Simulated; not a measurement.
# CoPt2Cr, PBE: a self-consistent calculation at fixed positions

Program: an electronic-structure code (development build), plane waves with its own PAW datasets. The cell is strained, with displaced atoms. It was generated, and needn't be a real material.

## Input

Lengths are in Å, energies in eV and positions fractional. Keys for the starting density, mixing and convergence are left out.

```yaml
crystal:
  lattice:
    - [3.861667, -0.033243, -0.001045]
    - [-0.033243, 3.966619, 0.011516]
    - [-0.001025, 0.011296, 3.822709]
  atoms:
    - { symbol: Co, position: [0.520774, 0.514953, 0.921357] }
    - { symbol: Pt, position: [0.031976, 0.495278, 0.512645] }
    - { symbol: Pt, position: [0.483871, 0.974179, 0.469891] }
    - { symbol: Cr, position: [0.001995, 0.007198, 0.035272] }
kpoints:
  mp_grid: { grid: [5, 5, 5], shift: [0.0, 0.0, 0.5] }
magnetization:
  spin_polarized: false
scf:
  occupations: { method: fermi_dirac }
  lower_state_search: "off"
hamiltonian:
  pseudopotentials: { kind: paw }
  xc: pbe
basis:
  ecutwfc: 420
```

## Result

- Free energy: -33549.1979 eV per cell, -8387.2995 eV per atom (its zero depends on the PAW datasets)
- Energy extrapolated to zero smearing: -33549.0543 eV per cell
- Valence electrons: 67
- k-points at the start of the run: 63
- Spin: not polarised

Electrons near each atom are the smooth valence density's integral over a sphere (radii in Å: Co 1.39, Pt 1.40, Cr 1.40). The spheres may overlap, only waves up to 11 Å⁻¹ are summed, and the values aren't ionic charges.

| Atom | Electrons |
|---|---|
| Co 1 | 16.74 |
| Pt 2 | 17.11 |
| Pt 3 | 17.11 |
| Cr 4 | 13.33 |

Long-wave Fourier components of the smooth valence density, as its integral over the cell times exp(-iG·r), in electrons:

| h k l | d, Å | Re | Im |
|---|---|---|---|
| 0 1 0 | 3.966 | -3.38 | 2.59 |
| 1 0 0 | 3.861 | -3.34 | -2.25 |
| 0 0 1 | 3.823 | -2.97 | 2.85 |
| 1 -1 0 | 2.790 | 1.09 | 2.76 |
| 0 1 1 | 2.760 | -1.99 | -11.0 |
| 0 1 -1 | 2.744 | -1.40 | 9.59 |
| 1 1 0 | 2.744 | 1.11 | -4.09 |
| 1 0 -1 | 2.717 | -1.13 | 9.13 |
| 1 0 1 | 2.716 | -2.72 | -0.75 |
| 1 -1 -1 | 2.259 | 31.3 | -6.51 |
| 1 -1 1 | 2.249 | 31.5 | 1.89 |
| 1 1 1 | 2.233 | 31.2 | 2.19 |
| 1 1 -1 | 2.225 | 30.0 | -5.78 |
| 0 2 0 | 1.983 | 28.0 | 0.00 |

This state isn't known to be the ground state.
